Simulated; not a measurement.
# Cu2H2, BLYP: a self-consistent calculation at fixed positions

Program: an electronic-structure code (development build), plane waves with its own PAW datasets. The cell matches entry 9008866 of the Crystallography Open Database, at 0.979 times its volume per atom.

## Input

Lengths are in Å, energies in eV and positions fractional. Keys for the starting density, mixing and convergence are left out.

```yaml
crystal:
  lattice:
    - [2.87210689, 0.0, 0.0]
    - [-1.43605345, 2.48731605, 0.0]
    - [0.0, 0.0, 4.58067792]
  atoms:
    - { symbol: Cu, position: [0.33333, 0.66667, 0.0] }
    - { symbol: Cu, position: [0.66666, 0.33333, 0.5] }
    - { symbol: H, position: [0.33333, 0.66667, 0.385] }
    - { symbol: H, position: [0.66666, 0.33333, 0.885] }
kpoints:
  mp_grid: { grid: [7, 7, 4], shift: [0.0, 0.0, 0.0] }
magnetization:
  spin_polarized: false
scf:
  occupations: { method: fermi_dirac }
  lower_state_search: "off"
hamiltonian:
  pseudopotentials: { kind: paw }
  xc: blyp
basis:
  ecutwfc: 420
```

## Result

- Free energy: -13299.4722 eV per cell, -3324.8681 eV per atom (its zero depends on the PAW datasets)
- Energy extrapolated to zero smearing: -13299.4717 eV per cell
- Valence electrons: 40
- k-points at the start of the run: 24
- Spin: not polarised

Electrons near each atom are the smooth valence density's integral over a sphere (radii in Å: Cu 1.40, H 0.66). The spheres may overlap, only waves up to 11 Å⁻¹ are summed, and the values aren't ionic charges.

| Atom | Electrons |
|---|---|
| Cu 1 | 18.62 |
| Cu 2 | 18.62 |
| H 3 | 0.74 |
| H 4 | 0.74 |

Long-wave Fourier components of the smooth valence density, as its integral over the cell times exp(-iG·r), in electrons:

| h k l | d, Å | Re | Im |
|---|---|---|---|
| 0 1 0 | 2.487 | -13.8 | 0.00 |
| 1 0 0 | 2.487 | -13.8 | 0.00 |
| 1 -1 0 | 2.487 | -13.8 | 0.00 |
| 0 0 2 | 2.290 | 25.3 | 1.08 |
| 0 1 1 | 2.186 | 0.59 | 20.4 |
| 0 1 -1 | 2.186 | -0.59 | 20.4 |
| 1 0 1 | 2.186 | -0.59 | -20.4 |
| 1 0 -1 | 2.186 | 0.59 | -20.4 |
| 1 -1 1 | 2.186 | 0.59 | 20.4 |
| 1 -1 -1 | 2.186 | -0.59 | 20.4 |
| 0 1 2 | 1.685 | -9.85 | -0.34 |
| 0 1 -2 | 1.685 | -9.85 | 0.34 |
| 1 -1 2 | 1.685 | -9.85 | -0.34 |
| 1 -1 -2 | 1.685 | -9.85 | 0.34 |

This state isn't known to be the ground state.
